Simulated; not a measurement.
# Cd4Sn4Na8S16, r2SCAN: a self-consistent calculation at fixed positions

Program: an electronic-structure code (development build), plane waves with its own PAW datasets. The cell is a slab in vacuum. It was generated, and needn't be a real material.

## Input

Lengths are in Å, energies in eV and positions fractional. Keys for the starting density, mixing and convergence are left out.

```yaml
crystal:
  lattice:
    - [6.700185, 0.0, 0.0]
    - [3.36419, 5.898336, 0.0]
    - [0.0, 0.0, 38.10502625]
  atoms:
    - { symbol: Cd, position: [0.370188, 0.841934, 0.26651673] }
    - { symbol: Cd, position: [0.009823, 0.502528, 0.41326076] }
    - { symbol: Cd, position: [0.691621, 0.141687, 0.55936761] }
    - { symbol: Cd, position: [0.345399, 0.785642, 0.70559072] }
    - { symbol: Sn, position: [0.67188, 0.191374, 0.23183452] }
    - { symbol: Sn, position: [0.344244, 0.82787, 0.38454113] }
    - { symbol: Sn, position: [0.029778, 0.485964, 0.52227339] }
    - { symbol: Sn, position: [0.696513, 0.12694, 0.67084817] }
    - { symbol: Na, position: [0.977834, 0.557984, 0.29354848] }
    - { symbol: Na, position: [0.658494, 0.227141, 0.44259181] }
    - { symbol: Na, position: [0.342092, 0.858106, 0.59251991] }
    - { symbol: Na, position: [0.009849, 0.504052, 0.73800734] }
    - { symbol: Na, position: [0.654855, 0.20766, 0.34223597] }
    - { symbol: Na, position: [0.328213, 0.857811, 0.47615676] }
    - { symbol: Na, position: [0.990668, 0.529906, 0.62688531] }
    - { symbol: Na, position: [0.683371, 0.142271, 0.77693232] }
    - { symbol: S, position: [0.721762, 0.491808, 0.24402858] }
    - { symbol: S, position: [0.41296, 0.146127, 0.39500738] }
    - { symbol: S, position: [0.078554, 0.795138, 0.53765152] }
    - { symbol: S, position: [0.741356, 0.450636, 0.68578791] }
    - { symbol: S, position: [0.111256, 0.894292, 0.32904445] }
    - { symbol: S, position: [0.802426, 0.500303, 0.46439399] }
    - { symbol: S, position: [0.457663, 0.163745, 0.61612] }
    - { symbol: S, position: [0.102141, 0.829277, 0.76663556] }
    - { symbol: S, position: [0.468149, 0.152742, 0.28007565] }
    - { symbol: S, position: [0.146595, 0.78879, 0.42853417] }
    - { symbol: S, position: [0.79364, 0.451451, 0.57694566] }
    - { symbol: S, position: [0.436886, 0.130055, 0.71727807] }
    - { symbol: S, position: [0.086341, 0.865141, 0.22306769] }
    - { symbol: S, position: [0.733136, 0.541541, 0.3646203] }
    - { symbol: S, position: [0.365678, 0.182659, 0.51391211] }
    - { symbol: S, position: [0.040255, 0.850892, 0.65728393] }
kpoints:
  mp_grid: { grid: [3, 3, 1], shift: [0.0, 0.5, 0.0] }
magnetization:
  spin_polarized: false
scf:
  occupations: { method: fermi_dirac }
  lower_state_search: "off"
hamiltonian:
  pseudopotentials: { kind: paw }
  xc: r2scan
efield:
  axis: 3
  dipole_correction: true
basis:
  ecutwfc: 500
```

## Result

- Free energy: -83652.2076 eV per cell, -2614.1315 eV per atom (its zero depends on the PAW datasets)
- Energy extrapolated to zero smearing: -83652.1134 eV per cell
- Valence electrons: 304
- k-points at the start of the run: 5
- Spin: not polarised

Electrons near each atom are the smooth valence density's integral over a sphere (radii in Å: Cd 1.40, Sn 1.40, Na 1.40, S 1.32). The spheres may overlap, only waves up to 11 Å⁻¹ are summed, and the values aren't ionic charges.

| Atom | Electrons |
|---|---|
| Cd 1 | 18.68 |
| Cd 2 | 18.74 |
| Cd 3 | 18.60 |
| Cd 4 | 18.56 |
| Sn 5 | 12.26 |
| Sn 6 | 12.36 |
| Sn 7 | 12.34 |
| Sn 8 | 12.38 |
| Na 9 | 8.14 |
| Na 10 | 8.23 |
| Na 11 | 8.18 |
| Na 12 | 8.20 |
| Na 13 | 8.28 |
| Na 14 | 8.38 |
| Na 15 | 8.32 |
| Na 16 | 8.21 |
| S 17 | 5.38 |
| S 18 | 5.33 |
| S 19 | 5.34 |
| S 20 | 5.31 |
| S 21 | 5.23 |
| S 22 | 5.33 |
| S 23 | 5.27 |
| S 24 | 5.16 |
| S 25 | 5.32 |
| S 26 | 5.50 |
| S 27 | 5.24 |
| S 28 | 5.28 |
| S 29 | 5.19 |
| S 30 | 5.31 |
| S 31 | 5.47 |
| S 32 | 5.49 |

Long-wave Fourier components of the smooth valence density, as the integral over the cell of the density times exp(-iG·r), in electrons:

| h k l | d, Å | Re | Im |
|---|---|---|---|
| 0 0 1 | 38.105 | -160 | -8.22 |
| 0 0 2 | 19.052 | -41.3 | -3.13 |
| 0 0 3 | 12.702 | 38.2 | 3.73 |
| 0 0 4 | 9.526 | 37.4 | 15.7 |
| 0 0 5 | 7.621 | -2.10 | -10.3 |
| 0 0 6 | 6.351 | -53.7 | -29.3 |
| 0 1 0 | 5.898 | 13.1 | 6.43 |
| 1 1 0 | 5.832 | 16.6 | 3.70 |
| 0 1 1 | 5.829 | 10.8 | 6.87 |
| 0 1 -1 | 5.829 | 0.12 | -3.47 |
| 1 0 0 | 5.820 | -7.38 | 2.48 |
| 1 1 1 | 5.765 | -12.5 | 0.43 |
| 1 1 -1 | 5.765 | 27.2 | -2.75 |
| 1 0 1 | 5.753 | -11.0 | 6.31 |

This state isn't known to be the ground state.
